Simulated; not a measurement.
# S8Ba4Cd4, r2SCAN: a self-consistent calculation at fixed positions

Program: an electronic-structure code (development build), plane waves with its own PAW datasets. The cell is strained, with displaced atoms. It was generated, and needn't be a real material.

## Input

Lengths are in Å, energies in eV and positions fractional. Keys for the starting density, mixing and convergence are left out.

```yaml
crystal:
  lattice:
    - [7.157092, -0.011712, -0.002307]
    - [-0.006706, 4.096574, 0.004831]
    - [-0.004413, 0.016138, 13.674641]
  atoms:
    - { symbol: S, position: [0.397891, 0.241209, 0.249535] }
    - { symbol: S, position: [0.095845, 0.729398, 0.754349] }
    - { symbol: S, position: [0.899423, 0.273221, 0.238412] }
    - { symbol: S, position: [0.59052, 0.742428, 0.746246] }
    - { symbol: Ba, position: [0.13156, 0.755471, 0.349082] }
    - { symbol: Ba, position: [0.360778, 0.244568, 0.860675] }
    - { symbol: Ba, position: [0.631146, 0.725483, 0.144792] }
    - { symbol: Ba, position: [0.855776, 0.28542, 0.654548] }
    - { symbol: S, position: [0.252036, 0.726002, 0.025081] }
    - { symbol: S, position: [0.261689, 0.241909, 0.520581] }
    - { symbol: S, position: [0.753603, 0.697617, 0.464826] }
    - { symbol: S, position: [0.751038, 0.270858, 0.975882] }
    - { symbol: Cd, position: [0.113421, 0.275348, 0.093561] }
    - { symbol: Cd, position: [0.365888, 0.757586, 0.612081] }
    - { symbol: Cd, position: [0.625672, 0.261661, 0.386462] }
    - { symbol: Cd, position: [0.90237, 0.722182, 0.88061] }
kpoints:
  mp_grid: { grid: [3, 5, 2], shift: [0.5, 0.5, 0.0] }
magnetization:
  spin_polarized: false
scf:
  occupations: { method: fermi_dirac }
  lower_state_search: "off"
hamiltonian:
  pseudopotentials: { kind: paw }
  xc: r2scan
basis:
  ecutwfc: 500
```

## Result

- Free energy: -64201.1877 eV per cell, -4012.5742 eV per atom (its zero depends on the PAW datasets)
- Energy extrapolated to zero smearing: -64201.1877 eV per cell
- Valence electrons: 168
- k-points at the start of the run: 16
- Spin: not polarised

Electrons near each atom are the smooth valence density's integral over a sphere (radii in Å: S 1.32, Ba 1.40, Cd 1.40). The spheres may overlap, only waves up to 11 Å⁻¹ are summed, and the values aren't ionic charges.

| Atom | Electrons |
|---|---|
| S 1 | 5.45 |
| S 2 | 5.60 |
| S 3 | 5.45 |
| S 4 | 5.47 |
| Ba 5 | 7.39 |
| Ba 6 | 7.39 |
| Ba 7 | 7.41 |
| Ba 8 | 7.40 |
| S 9 | 5.47 |
| S 10 | 5.36 |
| S 11 | 5.44 |
| S 12 | 5.34 |
| Cd 13 | 18.81 |
| Cd 14 | 18.77 |
| Cd 15 | 18.83 |
| Cd 16 | 18.86 |

Long-wave Fourier components of the smooth valence density, as the integral over the cell of the density times exp(-iG·r), in electrons:

| h k l | d, Å | Re | Im |
|---|---|---|---|
| 0 0 1 | 13.675 | 2.37 | 1.65 |
| 1 0 0 | 7.157 | 3.12 | -2.08 |
| 0 0 2 | 6.837 | 3.99 | 1.73 |
| 1 0 -1 | 6.343 | 26.5 | -4.73 |
| 1 0 1 | 6.339 | 32.8 | 0.94 |
| 1 0 -2 | 4.946 | 32.2 | -6.48 |
| 1 0 2 | 4.942 | -29.8 | -2.58 |
| 0 0 3 | 4.558 | 3.94 | -4.08 |
| 0 1 0 | 4.096 | -10.7 | -0.15 |
| 0 1 1 | 3.927 | -39.6 | -1.63 |
| 0 1 -1 | 3.922 | 32.3 | -2.44 |
| 1 0 -3 | 3.846 | -14.2 | -1.12 |
| 1 0 3 | 3.844 | -5.97 | -4.95 |
| 2 0 0 | 3.579 | -6.26 | 0.06 |

This state isn't known to be the ground state.
